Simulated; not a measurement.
# Hf2Br8, r2SCAN: a self-consistent calculation at fixed positions

Program: an electronic-structure code (development build), plane waves with its own PAW datasets. The cell is a known structure type with other elements put in, at an estimated volume. It was generated, and needn't be a real material.

## Input

Lengths are in Å, energies in eV and positions fractional. Keys for the starting density, mixing and convergence are left out.

```yaml
crystal:
  lattice:
    - [6.689275, 0.0, 0.0]
    - [0.0, 7.799397, 0.0]
    - [-2.139511, 0.0, 6.196011]
  atoms:
    - { symbol: Hf, position: [0.5, 0.33737, 0.25] }
    - { symbol: Hf, position: [0.5, 0.66263, 0.75] }
    - { symbol: Br, position: [0.2742, 0.6063, 0.0029] }
    - { symbol: Br, position: [0.7258, 0.6063, 0.4971] }
    - { symbol: Br, position: [0.7258, 0.3937, 0.9971] }
    - { symbol: Br, position: [0.2742, 0.3937, 0.5029] }
    - { symbol: Br, position: [0.2443, 0.1375, 0.0233] }
    - { symbol: Br, position: [0.7557, 0.1375, 0.4767] }
    - { symbol: Br, position: [0.7557, 0.8625, 0.9767] }
    - { symbol: Br, position: [0.2443, 0.8625, 0.5233] }
kpoints:
  mp_grid: { grid: [3, 3, 3], shift: [0.0, 0.5, 0.0] }
magnetization:
  spin_polarized: false
scf:
  occupations: { method: gaussian, width: 0.0772 }
  lower_state_search: "off"
hamiltonian:
  pseudopotentials: { kind: paw }
  xc: r2scan
basis:
  ecutwfc: 500
```

## Result

- Free energy: -53824.8734 eV per cell, -5382.4873 eV per atom (its zero depends on the PAW datasets)
- Energy extrapolated to zero smearing: -53824.8734 eV per cell
- Valence electrons: 108
- k-points at the start of the run: 10
- Spin: not polarised

Electrons near each atom are the smooth valence density's integral over a sphere (radii in Å: Hf 1.40, Br 1.40). The spheres may overlap, only waves up to 11 Å⁻¹ are summed, and the values aren't ionic charges.

| Atom | Electrons |
|---|---|
| Hf 1 | 23.94 |
| Hf 2 | 23.94 |
| Br 3 | 6.17 |
| Br 4 | 6.17 |
| Br 5 | 6.17 |
| Br 6 | 6.17 |
| Br 7 | 6.16 |
| Br 8 | 6.16 |
| Br 9 | 6.16 |
| Br 10 | 6.16 |

Long-wave Fourier components of the smooth valence density, as the integral over the cell of the density times exp(-iG·r), in electrons:

| h k l | d, Å | Re | Im |
|---|---|---|---|
| 0 1 0 | 7.799 | -28.2 | 0.00 |
| 1 0 0 | 6.323 | -48.9 | 0.00 |
| 1 1 0 | 4.912 | 25.3 | 0.00 |
| 1 -1 0 | 4.912 | 25.3 | 0.00 |
| 0 1 1 | 4.851 | -38.7 | 0.00 |
| 0 1 -1 | 4.851 | 38.7 | 0.00 |
| 1 1 -1 | 4.435 | -38.3 | 0.00 |
| 1 -1 -1 | 4.435 | 38.3 | 0.00 |
| 0 2 0 | 3.900 | -17.0 | 0.00 |
| 1 1 1 | 3.447 | 29.7 | 0.00 |
| 1 -1 1 | 3.447 | -29.7 | 0.00 |
| 1 2 0 | 3.319 | 16.1 | 0.00 |
| 1 -2 0 | 3.319 | 16.1 | 0.00 |
| 0 2 1 | 3.300 | 30.3 | 0.00 |

This state isn't known to be the ground state.
